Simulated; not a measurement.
# Li2Co2O5, PBE: a self-consistent calculation at fixed positions

Program: an electronic-structure code (development build), plane waves with its own PAW datasets. The cell is a crystal's, with a point defect. It was generated, and needn't be a real material.

## Input

Lengths are in Å, energies in eV and positions fractional. Keys for the starting density, mixing and convergence are left out.

```yaml
crystal:
  lattice:
    - [1.976248, -4.380687, -0.012306]
    - [0.014091, 2.620555, -4.006703]
    - [6.022144, 0.027157, -0.002914]
  atoms:
    - { symbol: Li, position: [0.971414, 0.974846, 0.027929] }
    - { symbol: Li, position: [0.982661, 0.502421, 0.525353] }
    - { symbol: Co, position: [0.552966, 0.789985, 0.743136] }
    - { symbol: Co, position: [0.511116, 0.307809, 0.238885] }
    - { symbol: O, position: [0.92318, 0.725258, 0.705292] }
    - { symbol: O, position: [0.512191, 0.258586, 0.746225] }
    - { symbol: O, position: [0.970886, 0.276412, 0.760334] }
    - { symbol: O, position: [0.02915, 0.280108, 0.21935] }
    - { symbol: O, position: [0.990415, 0.716493, 0.249045] }
kpoints:
  mp_grid: { grid: [5, 5, 4], shift: [0.0, 0.0, 0.0] }
magnetization:
  spin_polarized: false
scf:
  occupations: { method: fermi_dirac }
  lower_state_search: "off"
hamiltonian:
  pseudopotentials: { kind: paw }
  xc: pbe
basis:
  ecutwfc: 420
```

## Result

- Free energy: -13484.3807 eV per cell, -1498.2645 eV per atom (its zero depends on the PAW datasets)
- Energy extrapolated to zero smearing: -13484.0837 eV per cell
- Valence electrons: 70
- k-points at the start of the run: 51
- Spin: not polarised

Electrons near each atom are the smooth valence density's integral over a sphere (radii in Å: Li 1.40, Co 1.39, O 0.95). The spheres may overlap, only waves up to 11 Å⁻¹ are summed, and the values aren't ionic charges.

| Atom | Electrons |
|---|---|
| Li 1 | 3.76 |
| Li 2 | 5.92 |
| Co 3 | 16.12 |
| Co 4 | 15.75 |
| O 5 | 5.46 |
| O 6 | 5.35 |
| O 7 | 5.38 |
| O 8 | 5.36 |
| O 9 | 5.39 |

Long-wave Fourier components of the smooth valence density, as its integral over the cell times exp(-iG·r), in electrons:

| h k l | d, Å | Re | Im |
|---|---|---|---|
| 0 0 1 | 5.309 | 0.17 | 5.30 |
| 1 0 1 | 4.049 | -8.04 | -5.92 |
| 0 1 0 | 4.013 | -5.46 | -4.33 |
| 1 -1 0 | 4.013 | 4.23 | -4.75 |
| 0 1 1 | 3.701 | -16.9 | 4.07 |
| 1 -1 1 | 3.681 | -17.9 | -1.57 |
| 1 0 0 | 3.680 | -8.02 | 8.97 |
| 1 0 2 | 2.897 | 17.1 | -8.08 |
| 1 -1 -1 | 2.871 | 23.1 | 3.94 |
| 0 1 -1 | 2.862 | 21.8 | -10.0 |
| 0 0 2 | 2.655 | -38.6 | -7.17 |
| 0 1 2 | 2.541 | 4.45 | 4.73 |
| 1 -1 2 | 2.528 | -5.16 | 1.49 |
| 1 0 -1 | 2.518 | 5.79 | 2.97 |

This state isn't known to be the ground state.
